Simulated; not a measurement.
# ThSb, PBEsol with spin-orbit coupling: a self-consistent calculation at fixed positions

Program: an electronic-structure code (development build), plane waves with its own PAW datasets. The cell is a known structure type with other elements put in, at an estimated volume. It was generated, and needn't be a real material.

## Input

Lengths are in Å, energies in eV and positions fractional. Keys for the starting density, mixing and convergence are left out.

```yaml
crystal:
  lattice:
    - [0.0, 3.154495, 3.154495]
    - [3.154495, 0.0, 3.154495]
    - [3.154495, 3.154495, 0.0]
  atoms:
    - { symbol: Th, position: [0.0, 0.0, 0.0] }
    - { symbol: Sb, position: [0.5, 0.5, 0.5] }
kpoints:
  mp_grid: { grid: [5, 5, 5], shift: [0.0, 0.0, 0.0] }
magnetization:
  noncollinear: true
  spin_orbit: true
scf:
  occupations: { method: fermi_dirac }
hamiltonian:
  pseudopotentials: { kind: paw_fr }
  xc: pbesol
basis:
  ecutwfc: 420
```

## Result

- Free energy: -19540.0728 eV per cell, -9770.0364 eV per atom (its zero depends on the PAW datasets)
- Energy extrapolated to zero smearing: -19540.0519 eV per cell
- Valence electrons: 27
- k-points at the start of the run: 10
- Spin: spinor wavefunctions, with every site's spin moment under 0.01 μB

Electrons near each atom are the smooth valence density's integral over a sphere (radii in Å: Th 1.40, Sb 1.40). The spheres may overlap, only waves up to 11 Å⁻¹ are summed, and the values aren't ionic charges.

| Atom | Electrons |
|---|---|
| Th 1 | 8.51 |
| Sb 2 | 13.38 |

Long-wave Fourier components of the smooth valence density, as its integral over the cell times exp(-iG·r), in electrons:

| h k l | d, Å | Re | Im |
|---|---|---|---|
| 0 0 1 | 3.643 | -5.03 | 0.00 |
| 0 1 0 | 3.643 | -5.03 | 0.00 |
| 1 0 0 | 3.643 | -5.03 | 0.00 |
| 1 1 1 | 3.643 | -5.03 | 0.00 |
| 0 1 1 | 3.155 | 13.4 | 0.00 |
| 1 0 1 | 3.155 | 13.4 | 0.00 |
| 1 1 0 | 3.155 | 13.4 | 0.00 |
| 0 1 -1 | 2.231 | 8.34 | 0.00 |
| 1 0 -1 | 2.231 | 8.34 | 0.00 |
| 1 1 2 | 2.231 | 8.34 | 0.00 |
| 1 2 1 | 2.231 | 8.34 | 0.00 |
| 1 -1 0 | 2.231 | 8.34 | 0.00 |
| 2 1 1 | 2.231 | 8.34 | 0.00 |
| 0 1 2 | 1.902 | -4.59 | 0.00 |

This state isn't known to be the ground state.
